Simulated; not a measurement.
# H2Al2SrNa3SO4F, PBE: a self-consistent calculation at fixed positions

Program: an electronic-structure code (development build), plane waves with its own PAW datasets. The cell is a stack of two films. It was generated, and needn't be a real material.

## Input

Lengths are in Å, energies in eV and positions fractional. Keys for the starting density, mixing and convergence are left out.

```yaml
crystal:
  lattice:
    - [4.475605, 0.028652, -0.063513]
    - [-0.101942, -4.774086, -0.011326]
    - [-0.129321, 0.024651, 9.364902]
  atoms:
    - { symbol: H, position: [0.807333, 0.811556, 0.073727] }
    - { symbol: H, position: [0.312584, 0.623865, 0.193982] }
    - { symbol: Al, position: [0.814763, 0.18416, 0.06977] }
    - { symbol: Al, position: [0.307779, 0.258285, 0.192613] }
    - { symbol: Sr, position: [0.822717, 0.722182, 0.335408] }
    - { symbol: Na, position: [0.811411, 0.629853, 0.76954] }
    - { symbol: Na, position: [0.331732, 0.127086, 0.766248] }
    - { symbol: Na, position: [0.840916, 0.134364, 0.505927] }
    - { symbol: S, position: [0.815811, 0.108487, 0.762318] }
    - { symbol: O, position: [0.640378, 0.933716, 0.672269] }
    - { symbol: O, position: [0.993389, 0.932044, 0.860914] }
    - { symbol: O, position: [0.648559, 0.29151, 0.853552] }
    - { symbol: O, position: [0.023675, 0.277955, 0.679374] }
    - { symbol: F, position: [0.325423, 0.633204, 0.501352] }
kpoints:
  mp_grid: { grid: [4, 4, 2], shift: [0.0, 0.0, 0.5] }
magnetization:
  spin_polarized: false
scf:
  occupations: { method: gaussian, width: 0.1355 }
  lower_state_search: "off"
hamiltonian:
  pseudopotentials: { kind: paw }
  xc: pbe
basis:
  ecutwfc: 420
```

## Result

- Free energy: -13083.2050 eV per cell, -934.5146 eV per atom (its zero depends on the PAW datasets)
- Energy extrapolated to zero smearing: -13083.2004 eV per cell
- Valence electrons: 82
- k-points at the start of the run: 16
- Spin: not polarised

Electrons near each atom are the smooth valence density's integral over a sphere (radii in Å: H 0.66, Al 1.40, Sr 1.40, Na 1.40, S 1.32, O 0.95, F 0.96). The spheres may overlap, only waves up to 11 Å⁻¹ are summed, and the values aren't ionic charges.

| Atom | Electrons |
|---|---|
| H 1 | 0.65 |
| H 2 | 0.65 |
| Al 3 | 2.16 |
| Al 4 | 2.13 |
| Sr 5 | 8.04 |
| Na 6 | 9.81 |
| Na 7 | 10.60 |
| Na 8 | 8.93 |
| S 9 | 11.23 |
| O 10 | 6.19 |
| O 11 | 6.04 |
| O 12 | 6.11 |
| O 13 | 6.12 |
| F 14 | 6.64 |

Long-wave Fourier components of the smooth valence density, as its integral over the cell times exp(-iG·r), in electrons:

| h k l | d, Å | Re | Im |
|---|---|---|---|
| 0 0 1 | 9.362 | -11.1 | 29.4 |
| 0 1 0 | 4.773 | 10.5 | -4.30 |
| 0 0 2 | 4.681 | -17.2 | 7.51 |
| 1 0 0 | 4.473 | 8.80 | 17.9 |
| 0 1 -1 | 4.262 | -11.1 | -13.6 |
| 0 1 1 | 4.243 | 12.9 | 6.84 |
| 1 0 -1 | 4.081 | 5.10 | -2.80 |
| 1 0 1 | 3.992 | -7.32 | 1.12 |
| 0 1 -2 | 3.351 | 1.67 | 2.31 |
| 0 1 2 | 3.333 | -7.15 | 0.62 |
| 1 -1 0 | 3.310 | 5.17 | 3.70 |
| 1 0 -2 | 3.280 | 4.51 | -7.93 |
| 1 1 0 | 3.219 | -0.26 | 3.44 |
| 1 0 2 | 3.189 | -6.30 | -2.72 |

This state isn't known to be the ground state.
